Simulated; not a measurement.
# Sc4In2Ni4, r2SCAN +U: a self-consistent calculation at fixed positions

Program: an electronic-structure code (development build), plane waves with its own PAW datasets. The cell is a known structure type with other elements put in, at an estimated volume. It was generated, and needn't be a real material.

## Input

Lengths are in Å, energies in eV and positions fractional. Keys for the starting density, mixing and convergence are left out.

```yaml
crystal:
  lattice:
    - [7.061072, 0.0, 0.0]
    - [0.0, 7.061072, 0.0]
    - [0.0, 0.0, 3.36488]
  atoms:
    - { symbol: Sc, position: [0.1651, 0.6651, 0.5] }
    - { symbol: Sc, position: [0.3349, 0.1651, 0.5] }
    - { symbol: Sc, position: [0.8349, 0.3349, 0.5] }
    - { symbol: Sc, position: [0.6651, 0.8349, 0.5] }
    - { symbol: In, position: [0.0, 0.0, 0.0] }
    - { symbol: In, position: [0.5, 0.5, 0.0] }
    - { symbol: Ni, position: [0.3766, 0.8766, 0.0] }
    - { symbol: Ni, position: [0.1234, 0.3766, 0.0] }
    - { symbol: Ni, position: [0.6234, 0.1234, 0.0] }
    - { symbol: Ni, position: [0.8766, 0.6234, 0.0] }
kpoints:
  mp_grid: { grid: [3, 3, 5], shift: [0.5, 0.5, 0.5] }
magnetization:
  spin_polarized: false
scf:
  occupations: { method: fermi_dirac }
  lower_state_search: "off"
hamiltonian:
  pseudopotentials: { kind: paw }
  xc: r2scan
  hubbard:
    projectors: all-electron-ortho-atomic
    sites: [{ species: Ni, l: d, u: 5.28, j: 0.53 }]
basis:
  ecutwfc: 500
```

## Result

- Free energy: -43164.0612 eV per cell, -4316.4061 eV per atom (its zero depends on the PAW datasets)
- Energy extrapolated to zero smearing: -43163.9347 eV per cell
- Valence electrons: 142
- k-points at the start of the run: 9
- Spin: not polarised

Electrons near each atom are the smooth valence density's integral over a sphere (radii in Å: Sc 1.40, In 1.40, Ni 1.38). The spheres may overlap, only waves up to 11 Å⁻¹ are summed, and the values aren't ionic charges.

| Atom | Electrons |
|---|---|
| Sc 1 | 9.59 |
| Sc 2 | 9.59 |
| Sc 3 | 9.59 |
| Sc 4 | 9.59 |
| In 5 | 11.58 |
| In 6 | 11.58 |
| Ni 7 | 17.86 |
| Ni 8 | 17.86 |
| Ni 9 | 17.86 |
| Ni 10 | 17.86 |

Eigenvalues of the Hubbard occupation matrices (for one spin):

- Ni 7 3d: 0.87 0.90 0.92 0.93 0.93
- Ni 8 3d: 0.87 0.90 0.92 0.93 0.93
- Ni 9 3d: 0.87 0.90 0.92 0.93 0.93
- Ni 10 3d: 0.87 0.90 0.92 0.93 0.93

Long-wave Fourier components of the smooth valence density, as its integral over the cell times exp(-iG·r), in electrons:

| h k l | d, Å | Re | Im |
|---|---|---|---|
| 1 1 0 | 4.993 | -21.3 | 0.00 |
| 1 -1 0 | 4.993 | -21.3 | 0.00 |
| 0 2 0 | 3.530 | 4.72 | 0.00 |
| 2 0 0 | 3.530 | 4.72 | 0.00 |
| 0 0 1 | 3.365 | 47.1 | 0.00 |
| 1 2 0 | 3.158 | 19.6 | 0.00 |
| 1 -2 0 | 3.158 | -19.6 | 0.00 |
| 2 1 0 | 3.158 | -19.6 | 0.00 |
| 2 -1 0 | 3.158 | 19.6 | 0.00 |
| 1 1 1 | 2.790 | -6.76 | 0.00 |
| 1 1 -1 | 2.790 | -6.76 | 0.00 |
| 1 -1 1 | 2.790 | -6.76 | 0.00 |
| 1 -1 -1 | 2.790 | -6.76 | 0.00 |
| 2 2 0 | 2.497 | 17.5 | 0.00 |

This state isn't known to be the ground state.
